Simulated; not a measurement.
# N2SbAsCr6, r2SCAN +U: a self-consistent calculation at fixed positions

Program: an electronic-structure code (development build), plane waves with its own PAW datasets. The cell is a crystal's, with a point defect. It was generated, and needn't be a real material.

## Input

Lengths are in Å, energies in eV and positions fractional. Keys for the starting density, mixing and convergence are left out.

```yaml
crystal:
  lattice:
    - [0.010305, 5.558942, 0.065038]
    - [5.539617, 0.010305, 0.044247]
    - [2.741668, 2.735687, -4.04314]
  atoms:
    - { symbol: "N", position: [0.990759, 0.985666, 0.005223] }
    - { symbol: "N", position: [0.501516, 0.509618, 0.991881] }
    - { symbol: Sb, position: [0.733434, 0.228128, 0.526729] }
    - { symbol: As, position: [0.255639, 0.738659, 0.502155] }
    - { symbol: Cr, position: [0.675389, 0.200198, 0.008271] }
    - { symbol: Cr, position: [0.17344, 0.314371, 0.98778] }
    - { symbol: Cr, position: [0.319147, 0.817486, 0.997792] }
    - { symbol: Cr, position: [0.79024, 0.682446, 0.012121] }
    - { symbol: Cr, position: [0.259812, 0.249678, 0.48654] }
    - { symbol: Cr, position: [0.758449, 0.739355, 0.503435] }
kpoints:
  mp_grid: { grid: [4, 4, 5], shift: [0.5, 0.0, 0.5] }
magnetization:
  spin_polarized: false
scf:
  occupations: { method: methfessel_paxton, width: 0.1302 }
  lower_state_search: "off"
hamiltonian:
  pseudopotentials: { kind: paw }
  xc: r2scan
  hubbard:
    projectors: all-electron-ortho-atomic
    sites: [{ species: Cr, l: d, u_eff: 5.15 }]
basis:
  ecutwfc: 500
```

## Result

- Free energy: -32398.0361 eV per cell, -3239.8036 eV per atom (its zero depends on the PAW datasets)
- Energy extrapolated to zero smearing: -32398.0361 eV per cell
- Valence electrons: 124
- k-points at the start of the run: 40
- Spin: not polarised

Electrons near each atom are the smooth valence density's integral over a sphere (radii in Å: N 1.02, Sb 1.40, As 1.40, Cr 1.40). The spheres may overlap, only waves up to 11 Å⁻¹ are summed, and the values aren't ionic charges.

| Atom | Electrons |
|---|---|
| N 1 | 5.14 |
| N 2 | 5.23 |
| Sb 3 | 13.73 |
| As 4 | 14.52 |
| Cr 5 | 13.78 |
| Cr 6 | 13.63 |
| Cr 7 | 13.84 |
| Cr 8 | 13.81 |
| Cr 9 | 13.53 |
| Cr 10 | 13.62 |

Eigenvalues of the Hubbard occupation matrices (for one spin):

- Cr 5 3d: 0.15 0.17 0.29 0.94 0.94
- Cr 6 3d: 0.14 0.18 0.27 0.93 0.96
- Cr 7 3d: 0.16 0.17 0.31 0.90 0.95
- Cr 8 3d: 0.14 0.16 0.30 0.93 0.94
- Cr 9 3d: 0.13 0.17 0.29 0.93 0.97
- Cr 10 3d: 0.14 0.16 0.30 0.92 0.97

Long-wave Fourier components of the smooth valence density, as its integral over the cell times exp(-iG·r), in electrons:

| h k l | d, Å | Re | Im |
|---|---|---|---|
| 1 0 0 | 4.651 | -3.67 | 0.22 |
| 0 1 0 | 4.623 | -1.06 | 0.95 |
| 0 1 1 | 4.555 | 0.51 | -1.19 |
| 1 0 1 | 4.550 | -0.84 | 1.92 |
| 0 0 1 | 4.096 | 7.34 | 0.97 |
| 1 1 1 | 3.930 | 0.99 | -4.08 |
| 1 -1 0 | 3.917 | 0.94 | -0.30 |
| 1 1 0 | 2.877 | 0.92 | 0.34 |
| 1 -1 -1 | 2.838 | 2.58 | 2.30 |
| 1 -1 1 | 2.824 | 0.25 | -1.39 |
| 1 1 2 | 2.797 | 1.96 | -4.30 |
| 2 0 1 | 2.779 | 18.7 | -4.56 |
| 0 2 1 | 2.769 | 15.5 | 5.68 |
| 1 0 -1 | 2.474 | 0.23 | 2.17 |

A later search on this cell and these settings reached a state 4.3 meV per atom lower, so the state above isn't the ground state.
